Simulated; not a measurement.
# CoN6C6H3, a composed functional: a self-consistent calculation at fixed positions

Program: an electronic-structure code (development build), plane waves with its own PAW datasets. The cell matches entry 4124086 of the Crystallography Open Database, at 0.982 times its volume per atom.

## Input

Lengths are in Å, energies in eV and positions fractional. Keys for the starting density, mixing and convergence are left out.

```yaml
crystal:
  lattice:
    - [6.37360754, 0.0, 0.0]
    - [-3.18680377, 5.51970708, 0.0]
    - [0.0, 0.0, 5.6846492]
  atoms:
    - { symbol: Co, position: [0.0, 0.0, 0.0] }
    - { symbol: "N", position: [0.37647, 0.0, 0.32137] }
    - { symbol: "N", position: [0.0, 0.37647, 0.32137] }
    - { symbol: "N", position: [0.62353, 0.62353, 0.32137] }
    - { symbol: "N", position: [0.0, 0.62353, 0.67863] }
    - { symbol: "N", position: [0.62353, 0.0, 0.67863] }
    - { symbol: "N", position: [0.37647, 0.37647, 0.67863] }
    - { symbol: C, position: [0.23758, 0.0, 0.19419] }
    - { symbol: C, position: [0.0, 0.23758, 0.19419] }
    - { symbol: C, position: [0.76242, 0.76242, 0.19419] }
    - { symbol: C, position: [0.0, 0.76242, 0.80581] }
    - { symbol: C, position: [0.76242, 0.0, 0.80581] }
    - { symbol: C, position: [0.23758, 0.23758, 0.80581] }
    - { symbol: H, position: [0.5, 0.0, 0.5] }
    - { symbol: H, position: [0.0, 0.5, 0.5] }
    - { symbol: H, position: [0.5, 0.5, 0.5] }
kpoints:
  mp_grid: { grid: [3, 3, 3], shift: [0.0, 0.0, 0.0] }
magnetization:
  spin_polarized: false
scf:
  occupations: { method: fermi_dirac }
  lower_state_search: "off"
hamiltonian:
  pseudopotentials: { kind: paw }
  xc:
    exchange: { pbe: { weight: 1.0, kappa: 0.629, mu: 0.1635 } }
    correlation: pbe
basis:
  ecutwfc: 420
```

## Result

- Free energy: -8909.6976 eV per cell, -556.8561 eV per atom (its zero depends on the PAW datasets)
- Energy extrapolated to zero smearing: -8909.6976 eV per cell
- Valence electrons: 74
- k-points at the start of the run: 7
- Spin: not polarised

Electrons near each atom are the smooth valence density's integral over a sphere (radii in Å: Co 1.39, N 1.02, C 1.06, H 0.66). The spheres may overlap, only waves up to 11 Å⁻¹ are summed, and the values aren't ionic charges.

| Atom | Electrons |
|---|---|
| Co 1 | 18.51 |
| N 2 | 5.43 |
| N 3 | 5.43 |
| N 4 | 5.43 |
| N 5 | 5.43 |
| N 6 | 5.43 |
| N 7 | 5.43 |
| C 8 | 4.70 |
| C 9 | 4.70 |
| C 10 | 4.70 |
| C 11 | 4.70 |
| C 12 | 4.70 |
| C 13 | 4.70 |
| H 14 | 0.70 |
| H 15 | 0.70 |
| H 16 | 0.70 |

Long-wave Fourier components of the smooth valence density, as its integral over the cell times exp(-iG·r), in electrons:

| h k l | d, Å | Re | Im |
|---|---|---|---|
| 0 0 1 | 5.685 | 8.35 | 0.00 |
| 1 0 0 | 5.520 | 18.4 | 0.00 |
| 1 -1 0 | 5.520 | 18.4 | 0.00 |
| 0 1 0 | 5.520 | 18.4 | 0.00 |
| 1 0 1 | 3.960 | 18.5 | 0.00 |
| 1 0 -1 | 3.960 | 18.5 | 0.00 |
| 1 -1 1 | 3.960 | 18.5 | 0.00 |
| 1 -1 -1 | 3.960 | 18.5 | 0.00 |
| 0 1 1 | 3.960 | 18.5 | 0.00 |
| 0 1 -1 | 3.960 | 18.5 | 0.00 |
| 2 -1 0 | 3.187 | -1.40 | 0.00 |
| 1 1 0 | 3.187 | -1.40 | 0.00 |
| 1 -2 0 | 3.187 | -1.40 | 0.00 |
| 0 0 2 | 2.842 | -8.03 | 0.00 |

This state isn't known to be the ground state.
